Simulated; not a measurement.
# Ba2MnTeO6, r2SCAN: a self-consistent calculation at fixed positions

Program: an electronic-structure code (development build), plane waves with its own PAW datasets. The cell is a slab in vacuum. It was generated, and needn't be a real material.

## Input

Lengths are in Å, energies in eV and positions fractional. Keys for the starting density, mixing and convergence are left out.

```yaml
crystal:
  lattice:
    - [5.865856, 0.0, 0.0]
    - [0.151028, 7.754237, 0.0]
    - [0.0, 0.0, 18.70849231]
  atoms:
    - { symbol: Ba, position: [0.630326, 0.363855, 0.45790115] }
    - { symbol: Ba, position: [0.628154, 0.877149, 0.46472671] }
    - { symbol: Mn, position: [0.128795, 0.136468, 0.46117754] }
    - { symbol: Te, position: [0.112601, 0.628465, 0.46268751] }
    - { symbol: O, position: [0.119291, 0.38351, 0.45433912] }
    - { symbol: O, position: [0.398575, 0.124648, 0.54566088] }
    - { symbol: O, position: [0.129248, 0.853678, 0.45606873] }
    - { symbol: O, position: [0.351412, 0.628076, 0.53440936] }
    - { symbol: O, position: [0.879608, 0.629596, 0.53129419] }
    - { symbol: O, position: [0.854468, 0.107564, 0.54152465] }
kpoints:
  mp_grid: { grid: [3, 3, 1], shift: [0.5, 0.5, 0.0] }
magnetization:
  spin_polarized: false
scf:
  occupations: { method: fermi_dirac }
  lower_state_search: "off"
hamiltonian:
  pseudopotentials: { kind: paw }
  xc: r2scan
efield:
  axis: 3
  dipole_correction: true
  amplitude: 0.114
basis:
  ecutwfc: 500
```

## Result

- Free energy: -26230.8995 eV per cell, -2623.0900 eV per atom (its zero depends on the PAW datasets)
- Energy extrapolated to zero smearing: -26230.7426 eV per cell
- Valence electrons: 87
- k-points at the start of the run: 5
- Spin: not polarised

Electrons near each atom are the smooth valence density's integral over a sphere (radii in Å: Ba 1.40, Mn 1.40, Te 1.40, O 0.95). The spheres may overlap, only waves up to 11 Å⁻¹ are summed, and the values aren't ionic charges.

| Atom | Electrons |
|---|---|
| Ba 1 | 7.32 |
| Ba 2 | 7.36 |
| Mn 3 | 14.21 |
| Te 4 | 15.37 |
| O 5 | 5.75 |
| O 6 | 5.33 |
| O 7 | 5.84 |
| O 8 | 5.59 |
| O 9 | 5.67 |
| O 10 | 5.35 |

Long-wave Fourier components of the smooth valence density, as the integral over the cell of the density times exp(-iG·r), in electrons:

| h k l | d, Å | Re | Im |
|---|---|---|---|
| 0 0 1 | 18.709 | -83.0 | -9.12 |
| 0 0 2 | 9.354 | 71.9 | 16.5 |
| 0 1 0 | 7.754 | -0.53 | 0.92 |
| 0 1 1 | 7.163 | 0.65 | 0.14 |
| 0 1 -1 | 7.163 | 0.41 | -2.23 |
| 0 0 3 | 6.236 | -56.0 | -21.1 |
| 0 1 2 | 5.970 | -0.70 | -0.66 |
| 0 1 -2 | 5.970 | -0.41 | 3.44 |
| 1 0 0 | 5.865 | 17.5 | -15.8 |
| 1 0 1 | 5.596 | -21.1 | 10.2 |
| 1 0 -1 | 5.596 | -12.7 | 20.0 |
| 1 0 2 | 4.969 | 23.0 | -3.97 |
| 1 0 -2 | 4.969 | 7.02 | -22.5 |
| 0 1 3 | 4.860 | 0.68 | 0.49 |

This state isn't known to be the ground state. Spin polarisation was switched off, and a magnetic state may lie much lower.
